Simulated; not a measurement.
# Ni4S4, r2SCAN with spin-orbit coupling: a self-consistent calculation at fixed positions

Program: an electronic-structure code (development build), plane waves with its own PAW datasets. The cell is a known structure type with other elements put in, at an estimated volume. It was generated, and needn't be a real material.

## Input

Lengths are in Å, energies in eV and positions fractional. Keys for the starting density, mixing and convergence are left out.

```yaml
crystal:
  lattice:
    - [1.681242, 2.911995, 0.0]
    - [-1.681242, 2.911995, 0.0]
    - [0.0, 0.0, 14.537934]
  atoms:
    - { symbol: Ni, position: [0.33333, 0.33334, 0.17], spin: 2, spin_axis: [-0.10454, -0.06103, 0.99265] }
    - { symbol: Ni, position: [0.66666, 0.66667, 0.67], spin: 2, spin_axis: [-0.10454, -0.06103, 0.99265] }
    - { symbol: Ni, position: [0.33333, 0.33334, 0.33], spin: 2, spin_axis: [-0.10454, -0.06103, 0.99265] }
    - { symbol: Ni, position: [0.66667, 0.66667, 0.83], spin: 2, spin_axis: [-0.10454, -0.06103, 0.99265] }
    - { symbol: S, position: [0.33333, 0.33334, 0.6] }
    - { symbol: S, position: [0.66666, 0.66667, 0.1] }
    - { symbol: S, position: [0.33333, 0.33334, 0.9] }
    - { symbol: S, position: [0.66667, 0.66667, 0.4] }
kpoints:
  mp_grid: { grid: [6, 6, 2], shift: [0.0, 0.0, 0.5] }
magnetization:
  noncollinear: true
  spin_orbit: true
scf:
  occupations: { method: fermi_dirac, width: 0.0484 }
hamiltonian:
  pseudopotentials: { kind: paw_fr }
  xc: r2scan
basis:
  ecutwfc: 500
```

## Result

- Free energy: -26997.2269 eV per cell, -3374.6534 eV per atom (its zero depends on the PAW datasets)
- Energy extrapolated to zero smearing: -26997.2010 eV per cell
- Valence electrons: 96
- k-points at the start of the run: 36
- Spin: spinor wavefunctions
- Total spin moment of the cell: about (0.0, 0.0, 0.0) μB

Electrons near each atom are the smooth valence density's integral over a sphere (radii in Å: Ni 1.38, S 1.32). The spheres may overlap, only waves up to 11 Å⁻¹ are summed, and the values aren't ionic charges. The spin moments are the program's own, under a smooth weight round each atom that overlaps its neighbours', so an atom can show some of a neighbour's spin and they needn't add up to the total.

| Atom | Electrons | Spin moment (x, y, z), μB |
|---|---|---|
| Ni 1 | 17.83 | -0.01, -0.01, 0.11 |
| Ni 2 | 17.83 | 0.01, 0.01, -0.10 |
| Ni 3 | 17.83 | 0.01, 0.01, -0.10 |
| Ni 4 | 17.83 | -0.01, -0.01, 0.11 |
| S 5 | 5.39 | 0.00, 0.00, -0.02 |
| S 6 | 5.39 | 0.00, 0.00, 0.02 |
| S 7 | 5.39 | 0.00, 0.00, 0.02 |
| S 8 | 5.39 | 0.00, 0.00, -0.02 |

Long-wave Fourier components of the smooth valence density, as its integral over the cell times exp(-iG·r), in electrons:

| h k l | d, Å | Re | Im |
|---|---|---|---|
| 0 0 2 | 7.269 | -30.0 | 0.00 |
| 0 0 4 | 3.635 | -36.0 | 0.00 |
| 0 1 0 | 2.912 | -31.7 | 0.00 |
| 1 0 0 | 2.912 | -31.7 | 0.00 |
| 1 1 0 | 2.912 | -31.7 | 0.00 |
| 0 1 1 | 2.855 | -35.3 | 0.00 |
| 0 1 -1 | 2.855 | 35.3 | 0.00 |
| 1 0 1 | 2.855 | -35.3 | 0.00 |
| 1 0 -1 | 2.855 | 35.3 | 0.00 |
| 1 1 1 | 2.855 | 35.3 | 0.00 |
| 1 1 -1 | 2.855 | -35.3 | 0.00 |
| 0 1 2 | 2.703 | 12.5 | 0.00 |
| 0 1 -2 | 2.703 | 12.5 | 0.00 |
| 1 0 2 | 2.703 | 12.5 | 0.00 |

This state isn't known to be the ground state.
